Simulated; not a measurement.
# GeFBr, r2SCAN: a self-consistent calculation at fixed positions

Program: an electronic-structure code (development build), plane waves with its own PAW datasets. The system is an isolated atom, molecule or cluster in a periodic box.

## Input

Lengths are in Å, energies in eV and positions fractional. Keys for the starting density, mixing and convergence are left out.

```yaml
crystal:
  lattice:
    - [11.518833, 0.0, 0.0]
    - [0.0, 11.518833, 0.0]
    - [0.0, 0.0, 11.518833]
  atoms:
    - { symbol: Ge, position: [0.5, 0.5, 0.5] }
    - { symbol: F, position: [0.5, 0.5, 0.651608411] }
    - { symbol: Br, position: [0.5, 0.5, 0.310660814] }
kpoints:
  mp_grid: { grid: [1, 1, 1], shift: [0.0, 0.0, 0.0] }
magnetization:
  spin_polarized: false
scf:
  occupations: { method: fermi_dirac, width: 0.031 }
  lower_state_search: "off"
hamiltonian:
  pseudopotentials: { kind: paw }
  xc: r2scan
basis:
  ecutwfc: 500
```

## Result

- Free energy: -7903.4817 eV per cell, -2634.4939 eV per atom (its zero depends on the PAW datasets)
- Energy extrapolated to zero smearing: -7903.4817 eV per cell
- Valence electrons: 28
- k-points at the start of the run: 1
- Spin: not polarised

Electrons near each atom are the smooth valence density's integral over a sphere (radii in Å: Ge 1.40, F 0.96, Br 1.40). The spheres may overlap, only waves up to 11 Å⁻¹ are summed, and the values aren't ionic charges.

| Atom | Electrons |
|---|---|
| Ge 1 | 13.30 |
| F 2 | 6.74 |
| Br 3 | 6.21 |

Long-wave Fourier components of the smooth valence density, as its integral over the cell times exp(-iG·r), in electrons:

| h k l | d, Å | Re | Im |
|---|---|---|---|
| 0 0 1 | 11.519 | -19.7 | -0.42 |
| 0 1 0 | 11.519 | -27.0 | 0.00 |
| 1 0 0 | 11.519 | -27.0 | 0.00 |
| 0 1 1 | 8.145 | 19.1 | 0.16 |
| 0 1 -1 | 8.145 | 19.1 | -0.16 |
| 1 0 1 | 8.145 | 19.1 | 0.16 |
| 1 0 -1 | 8.145 | 19.1 | -0.16 |
| 1 1 0 | 8.145 | 26.1 | 0.00 |
| 1 -1 0 | 8.145 | 26.1 | 0.00 |
| 1 1 1 | 6.650 | -18.6 | 0.08 |
| 1 1 -1 | 6.650 | -18.6 | -0.08 |
| 1 -1 1 | 6.650 | -18.6 | 0.08 |
| 1 -1 -1 | 6.650 | -18.6 | -0.08 |
| 0 0 2 | 5.759 | 5.74 | -2.42 |

This state isn't known to be the ground state.
